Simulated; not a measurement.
# Au2La2Te2, PBE0: a self-consistent calculation at fixed positions

Program: an electronic-structure code (development build), plane waves with its own PAW datasets. The cell is a known structure type with other elements put in, then strained and with its atoms displaced. It was generated, and needn't be a real material.

## Input

Lengths are in Å, energies in eV and positions fractional. Keys for the starting density, mixing and convergence are left out.

```yaml
crystal:
  lattice:
    - [2.395481, 4.041524, 0.029451]
    - [-2.355405, 4.018386, 0.011737]
    - [0.037151, 0.049874, 9.671566]
  atoms:
    - { symbol: Au, position: [0.317253, 0.37555, 0.236175] }
    - { symbol: Au, position: [0.653057, 0.607765, 0.732838] }
    - { symbol: La, position: [0.036643, 0.002793, 0.002333] }
    - { symbol: La, position: [0.123458, 0.96435, 0.534066] }
    - { symbol: Te, position: [0.284793, 0.412631, 0.763922] }
    - { symbol: Te, position: [0.660604, 0.637009, 0.222162] }
kpoints:
  mp_grid: { grid: [3, 3, 1], shift: [0, 0, 0] }
magnetization:
  spin_polarized: false
scf:
  occupations: { method: fermi_dirac }
hamiltonian:
  pseudopotentials: { kind: paw }
  xc: pbe0
basis:
  ecutwfc: 420
```

## Result

The hybrid ran on the mesh above. Its free energy and density were then corrected to a 5×5×2 mesh, by adding the change that a PBE run showed between the two meshes.

- Free energy: -52775.8387 eV per cell, -8795.9731 eV per atom (its zero depends on the PAW datasets)
- Valence electrons: 92
- k-points at the start of the run: 5
- Spin: not polarised

Electrons near each atom are the smooth valence density's integral over a sphere (radii in Å: Au 1.40, La 1.40, Te 1.40). The spheres may overlap, only waves up to 11 Å⁻¹ are summed, and the values aren't ionic charges.

| Atom | Electrons |
|---|---|
| Au 1 | 17.96 |
| Au 2 | 18.15 |
| La 3 | 8.08 |
| La 4 | 8.09 |
| Te 5 | 14.39 |
| Te 6 | 14.23 |

Long-wave Fourier components of the smooth valence density, as its integral over the cell times exp(-iG·r), in electrons:

| h k l | d, Å | Re | Im |
|---|---|---|---|
| 0 0 1 | 9.671 | 3.77 | 2.10 |
| 0 0 2 | 4.835 | -41.6 | -11.4 |
| 1 0 0 | 4.110 | -13.1 | -8.46 |
| 0 1 0 | 4.075 | -27.5 | 2.89 |
| 1 1 0 | 4.030 | -2.65 | -5.53 |
| 1 0 1 | 3.799 | -2.35 | 2.80 |
| 1 0 -1 | 3.767 | 3.67 | -1.21 |
| 0 1 -1 | 3.757 | 3.10 | 0.03 |
| 0 1 1 | 3.754 | -6.06 | -4.33 |
| 1 1 1 | 3.733 | 5.86 | 7.60 |
| 1 1 -1 | 3.706 | -6.75 | -1.31 |
| 0 0 3 | 3.224 | -5.82 | 1.74 |
| 1 0 2 | 3.150 | 29.0 | 1.61 |
| 0 1 -2 | 3.118 | 35.5 | -2.59 |

This state isn't known to be the ground state.
